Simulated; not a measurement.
# Cd2Sn2Cu4S8, a composed functional: a self-consistent calculation at fixed positions

Program: an electronic-structure code (development build), plane waves with its own PAW datasets. The cell is a slab in vacuum. It was generated, and needn't be a real material.

## Input

Lengths are in Å, energies in eV and positions fractional. Keys for the starting density, mixing and convergence are left out.

```yaml
crystal:
  lattice:
    - [6.512902, 0.0, 0.0]
    - [3.317871, 5.636951, 0.0]
    - [0.0, 0.0, 27.26508673]
  atoms:
    - { symbol: Cd, position: [0.462555, 0.942966, 0.34373858] }
    - { symbol: Cd, position: [0.123025, 0.515398, 0.5320952] }
    - { symbol: Sn, position: [0.490998, 0.876102, 0.48880014] }
    - { symbol: Sn, position: [0.154591, 0.519907, 0.688246] }
    - { symbol: Cu, position: [0.101949, 0.590865, 0.38177795] }
    - { symbol: Cu, position: [0.79636, 0.242021, 0.56767714] }
    - { symbol: Cu, position: [0.773036, 0.280307, 0.43127745] }
    - { symbol: Cu, position: [0.457763, 0.85981, 0.6254132] }
    - { symbol: S, position: [0.822745, 0.570713, 0.31175401] }
    - { symbol: S, position: [0.501294, 0.17943, 0.50701249] }
    - { symbol: S, position: [0.239362, 0.878535, 0.42385074] }
    - { symbol: S, position: [0.942451, 0.502928, 0.61628733] }
    - { symbol: S, position: [0.579795, 0.209084, 0.36056397] }
    - { symbol: S, position: [0.219332, 0.88583, 0.55635447] }
    - { symbol: S, position: [0.802274, 0.620204, 0.47822501] }
    - { symbol: S, position: [0.516389, 0.162083, 0.67113204] }
kpoints:
  mp_grid: { grid: [3, 3, 1], shift: [0.5, 0.0, 0.0] }
magnetization:
  spin_polarized: false
scf:
  occupations: { method: fermi_dirac, width: 0.02 }
  lower_state_search: "off"
hamiltonian:
  pseudopotentials: { kind: paw }
  xc:
    exchange: { pbe: { weight: 1.0, kappa: 0.58, mu: 0.1175 } }
    correlation: pbe
efield:
  axis: 3
  dipole_correction: true
  amplitude: -0.136
basis:
  ecutwfc: 420
```

## Result

- Free energy: -61549.9654 eV per cell, -3846.8728 eV per atom (its zero depends on the PAW datasets)
- Energy extrapolated to zero smearing: -61549.9457 eV per cell
- Valence electrons: 192
- k-points at the start of the run: 5
- Spin: not polarised

Electrons near each atom are the smooth valence density's integral over a sphere (radii in Å: Cd 1.40, Sn 1.40, Cu 1.40, S 1.32). The spheres may overlap, only waves up to 11 Å⁻¹ are summed, and the values aren't ionic charges.

| Atom | Electrons |
|---|---|
| Cd 1 | 18.75 |
| Cd 2 | 18.77 |
| Sn 3 | 13.31 |
| Sn 4 | 12.19 |
| Cu 5 | 17.87 |
| Cu 6 | 17.95 |
| Cu 7 | 17.98 |
| Cu 8 | 18.09 |
| S 9 | 4.96 |
| S 10 | 5.60 |
| S 11 | 5.20 |
| S 12 | 5.22 |
| S 13 | 5.17 |
| S 14 | 5.22 |
| S 15 | 6.02 |
| S 16 | 5.19 |

Long-wave Fourier components of the smooth valence density, as its integral over the cell times exp(-iG·r), in electrons:

| h k l | d, Å | Re | Im |
|---|---|---|---|
| 0 0 1 | 27.265 | -147 | -2.23 |
| 0 0 2 | 13.633 | 51.4 | 3.99 |
| 0 0 3 | 9.088 | 20.9 | -1.12 |
| 0 0 4 | 6.816 | -32.3 | -9.00 |
| 1 1 0 | 5.666 | -27.0 | -3.60 |
| 0 1 0 | 5.637 | -9.92 | 4.45 |
| 1 0 0 | 5.613 | -9.26 | -3.51 |
| 1 1 1 | 5.548 | 10.4 | 8.30 |
| 1 1 -1 | 5.548 | 14.8 | 3.43 |
| 0 1 1 | 5.520 | 11.2 | -5.59 |
| 0 1 -1 | 5.520 | 3.57 | 6.84 |
| 1 0 1 | 5.497 | 12.4 | 0.91 |
| 1 0 -1 | 5.497 | -4.73 | -4.87 |
| 0 0 5 | 5.453 | 5.94 | 20.5 |

This state isn't known to be the ground state.
